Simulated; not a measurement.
# Ta4O10, r2SCAN: a self-consistent calculation at fixed positions

Program: an electronic-structure code (development build), plane waves with its own PAW datasets. The cell is strained, with displaced atoms. It was generated, and needn't be a real material.

## Input

Lengths are in Å, energies in eV and positions fractional. Keys for the starting density, mixing and convergence are left out.

```yaml
crystal:
  lattice:
    - [6.45439832, 2.4557191, -0.02038209]
    - [6.45533145, -2.45817708, -0.00521263]
    - [1.38592933, 0.01648119, -5.42523508]
  atoms:
    - { symbol: Ta, position: [0.38708767, 0.89335219, 0.73781554] }
    - { symbol: Ta, position: [0.10937645, 0.6155443, 0.76539797] }
    - { symbol: Ta, position: [0.60538821, 0.10904526, 0.26328007] }
    - { symbol: Ta, position: [0.88922258, 0.38714899, 0.23447985] }
    - { symbol: O, position: [0.0985449, 0.89831437, 0.7521004] }
    - { symbol: O, position: [0.89451896, 0.10207869, 0.25340928] }
    - { symbol: O, position: [0.44477401, 0.33959203, 0.00797288] }
    - { symbol: O, position: [0.66293916, 0.56019763, 0.49399344] }
    - { symbol: O, position: [0.54535839, 0.67152718, 0.98932703] }
    - { symbol: O, position: [0.34316769, 0.43284979, 0.50844975] }
    - { symbol: O, position: [0.73567951, 0.86567821, 0.6454302] }
    - { symbol: O, position: [0.13108229, 0.2727222, 0.85355589] }
    - { symbol: O, position: [0.27203294, 0.12798706, 0.35830844] }
    - { symbol: O, position: [0.8609117, 0.7374129, 0.14369115] }
kpoints:
  mp_grid: { grid: [4, 4, 4], shift: [0.0, 0.5, 0.0] }
magnetization:
  spin_polarized: false
scf:
  occupations: { method: fermi_dirac }
  lower_state_search: "off"
hamiltonian:
  pseudopotentials: { kind: paw }
  xc: r2scan
basis:
  ecutwfc: 500
```

## Result

- Free energy: -45478.5389 eV per cell, -3248.4671 eV per atom (its zero depends on the PAW datasets)
- Energy extrapolated to zero smearing: -45478.5389 eV per cell
- Valence electrons: 112
- k-points at the start of the run: 32
- Spin: not polarised

Electrons near each atom are the smooth valence density's integral over a sphere (radii in Å: Ta 1.40, O 0.95). The spheres may overlap, only waves up to 11 Å⁻¹ are summed, and the values aren't ionic charges.

| Atom | Electrons |
|---|---|
| Ta 1 | 12.31 |
| Ta 2 | 12.17 |
| Ta 3 | 12.26 |
| Ta 4 | 12.04 |
| O 5 | 5.84 |
| O 6 | 5.82 |
| O 7 | 5.95 |
| O 8 | 5.93 |
| O 9 | 5.98 |
| O 10 | 5.92 |
| O 11 | 5.81 |
| O 12 | 5.82 |
| O 13 | 5.81 |
| O 14 | 5.83 |

Long-wave Fourier components of the smooth valence density, as its integral over the cell times exp(-iG·r), in electrons:

| h k l | d, Å | Re | Im |
|---|---|---|---|
| 1 1 0 | 6.251 | -10.5 | 0.32 |
| 0 0 1 | 5.422 | 0.17 | 0.34 |
| 1 1 1 | 4.720 | 0.35 | 0.30 |
| 0 1 0 | 4.576 | -0.05 | 0.14 |
| 1 0 0 | 4.570 | -1.50 | -0.09 |
| 1 0 1 | 3.675 | 26.5 | 0.36 |
| 1 1 -1 | 3.668 | 0.47 | -0.16 |
| 0 1 1 | 3.655 | -26.6 | 0.34 |
| 0 1 -1 | 3.358 | 19.8 | 0.81 |
| 1 0 -1 | 3.339 | -19.7 | -0.88 |
| 1 2 0 | 3.181 | 1.86 | 0.07 |
| 2 1 0 | 3.175 | 2.26 | -0.06 |
| 2 2 0 | 3.125 | -26.8 | 0.05 |
| 2 2 1 | 3.058 | -0.74 | -0.27 |

This state isn't known to be the ground state.
